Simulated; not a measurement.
# TlS2Cr, PBE with spin-orbit coupling: a self-consistent calculation at fixed positions

Program: an electronic-structure code (development build), plane waves with its own PAW datasets. The cell matches entry 1530653 of the Crystallography Open Database, at 1.004 times its volume per atom.

## Input

Lengths are in Å, energies in eV and positions fractional. Keys for the starting density, mixing and convergence are left out.

```yaml
crystal:
  lattice:
    - [3.542122, 0.0, 0.0]
    - [-1.771061, 3.06757, 0.0]
    - [-1.771061, 1.02252, 7.315182]
  atoms:
    - { symbol: Tl, position: [0.1667, 0.8333, 0.5001] }
    - { symbol: S, position: [0.39, 0.61, 0.17] }
    - { symbol: Cr, position: [0.0, 0.0, 0.0] }
    - { symbol: S, position: [0.61, 0.39, 0.83] }
kpoints:
  mp_grid: { grid: [6, 6, 3], shift: [0.5, 0.5, 0.5] }
magnetization:
  noncollinear: true
  spin_orbit: true
scf:
  occupations: { method: methfessel_paxton, width: 0.087 }
hamiltonian:
  pseudopotentials: { kind: paw_fr }
  xc: pbe
basis:
  ecutwfc: 420
```

## Result

- Free energy: -16663.0449 eV per cell, -4165.7612 eV per atom (its zero depends on the PAW datasets)
- Energy extrapolated to zero smearing: -16663.0447 eV per cell
- Valence electrons: 39
- k-points at the start of the run: 33
- Spin: spinor wavefunctions, with every site's spin moment under 0.01 μB

Electrons near each atom are the smooth valence density's integral over a sphere (radii in Å: Tl 1.40, S 1.32, Cr 1.40). The spheres may overlap, only waves up to 11 Å⁻¹ are summed, and the values aren't ionic charges.

| Atom | Electrons |
|---|---|
| Tl 1 | 11.19 |
| S 2 | 5.38 |
| Cr 3 | 13.51 |
| S 4 | 5.38 |

Long-wave Fourier components of the smooth valence density, as its integral over the cell times exp(-iG·r), in electrons:

| h k l | d, Å | Re | Im |
|---|---|---|---|
| 0 0 1 | 7.315 | 6.51 | 0.01 |
| 0 0 2 | 3.658 | 15.0 | -0.01 |
| 1 0 0 | 3.038 | 8.79 | -6.06 |
| 0 1 0 | 3.038 | 8.79 | 6.06 |
| 1 -1 -1 | 3.038 | 8.79 | 6.06 |
| 1 0 -1 | 2.954 | 6.83 | 5.89 |
| 0 1 1 | 2.954 | 6.83 | -5.89 |
| 1 -1 0 | 2.954 | 6.83 | -5.88 |
| 0 1 -1 | 2.678 | 1.70 | -5.26 |
| 1 0 1 | 2.678 | 1.70 | 5.26 |
| 1 -1 -2 | 2.678 | 1.70 | -5.25 |
| 1 0 -2 | 2.514 | 14.4 | -4.83 |
| 0 1 2 | 2.514 | 14.4 | 4.83 |
| 1 -1 1 | 2.514 | 14.4 | 4.83 |

A later search on this cell and these settings reached a state 273 meV per atom lower, so the state above isn't the ground state.
